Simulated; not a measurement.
# Sr2F12Pb2, a composed functional: a self-consistent calculation at fixed positions

Program: an electronic-structure code (development build), plane waves with its own PAW datasets. The cell matches entry 1537424 of the Crystallography Open Database, at 0.976 times its volume per atom.

## Input

Lengths are in Å, energies in eV and positions fractional. Keys for the starting density, mixing and convergence are left out.

```yaml
crystal:
  lattice:
    - [5.168181, 0.0, 0.0]
    - [0.0, 5.168181, 0.0]
    - [0.0, 0.0, 8.888081]
  atoms:
    - { symbol: Sr, position: [0.0, 0.0, 0.0] }
    - { symbol: Sr, position: [0.0, 0.0, 0.5] }
    - { symbol: F, position: [0.196, 0.196, 0.25] }
    - { symbol: F, position: [0.804, 0.196, 0.75] }
    - { symbol: F, position: [0.804, 0.804, 0.25] }
    - { symbol: F, position: [0.196, 0.804, 0.75] }
    - { symbol: F, position: [0.804, 0.804, 0.75] }
    - { symbol: F, position: [0.196, 0.804, 0.25] }
    - { symbol: F, position: [0.196, 0.196, 0.75] }
    - { symbol: F, position: [0.804, 0.196, 0.25] }
    - { symbol: F, position: [0.0, 0.5, 0.5] }
    - { symbol: F, position: [0.5, 0.0, 0.0] }
    - { symbol: F, position: [0.5, 0.5, 0.0] }
    - { symbol: F, position: [0.5, 0.5, 0.5] }
    - { symbol: Pb, position: [0.5, 0.5, 0.25] }
    - { symbol: Pb, position: [0.5, 0.5, 0.75] }
kpoints:
  mp_grid: { grid: [4, 4, 2], shift: [0.0, 0.0, 0.5] }
magnetization:
  spin_polarized: false
scf:
  occupations: { method: fermi_dirac }
  lower_state_search: "off"
hamiltonian:
  pseudopotentials: { kind: paw }
  xc: { exchange: pbe, correlation: none }
basis:
  ecutwfc: 420
```

## Result

- Free energy: -40123.4896 eV per cell, -2507.7181 eV per atom (its zero depends on the PAW datasets)
- Energy extrapolated to zero smearing: -40123.4067 eV per cell
- Valence electrons: 132
- k-points at the start of the run: 6
- Spin: not polarised

Electrons near each atom are the smooth valence density's integral over a sphere (radii in Å: Sr 1.40, F 0.96, Pb 1.40). The spheres may overlap, only waves up to 11 Å⁻¹ are summed, and the values aren't ionic charges.

| Atom | Electrons |
|---|---|
| Sr 1 | 7.96 |
| Sr 2 | 7.96 |
| F 3 | 6.66 |
| F 4 | 6.66 |
| F 5 | 6.66 |
| F 6 | 6.66 |
| F 7 | 6.66 |
| F 8 | 6.66 |
| F 9 | 6.66 |
| F 10 | 6.66 |
| F 11 | 6.64 |
| F 12 | 6.64 |
| F 13 | 6.67 |
| F 14 | 6.67 |
| Pb 15 | 11.81 |
| Pb 16 | 11.81 |

Long-wave Fourier components of the smooth valence density, as the integral over the cell of the density times exp(-iG·r), in electrons:

| h k l | d, Å | Re | Im |
|---|---|---|---|
| 0 1 0 | 5.168 | -2.68 | 0.00 |
| 1 0 0 | 5.168 | -2.68 | 0.00 |
| 0 1 1 | 4.468 | 13.1 | 0.00 |
| 0 1 -1 | 4.468 | 13.1 | 0.00 |
| 1 0 1 | 4.468 | -13.1 | 0.00 |
| 1 0 -1 | 4.468 | -13.1 | 0.00 |
| 0 0 2 | 4.444 | -31.9 | 0.00 |
| 1 1 0 | 3.655 | 33.6 | 0.00 |
| 1 -1 0 | 3.655 | 33.6 | 0.00 |
| 0 1 2 | 3.370 | 0.03 | 0.00 |
| 0 1 -2 | 3.370 | 0.03 | 0.00 |
| 1 0 2 | 3.370 | 0.03 | 0.00 |
| 1 0 -2 | 3.370 | 0.03 | 0.00 |
| 1 1 2 | 2.823 | -9.75 | 0.00 |

This state isn't known to be the ground state.
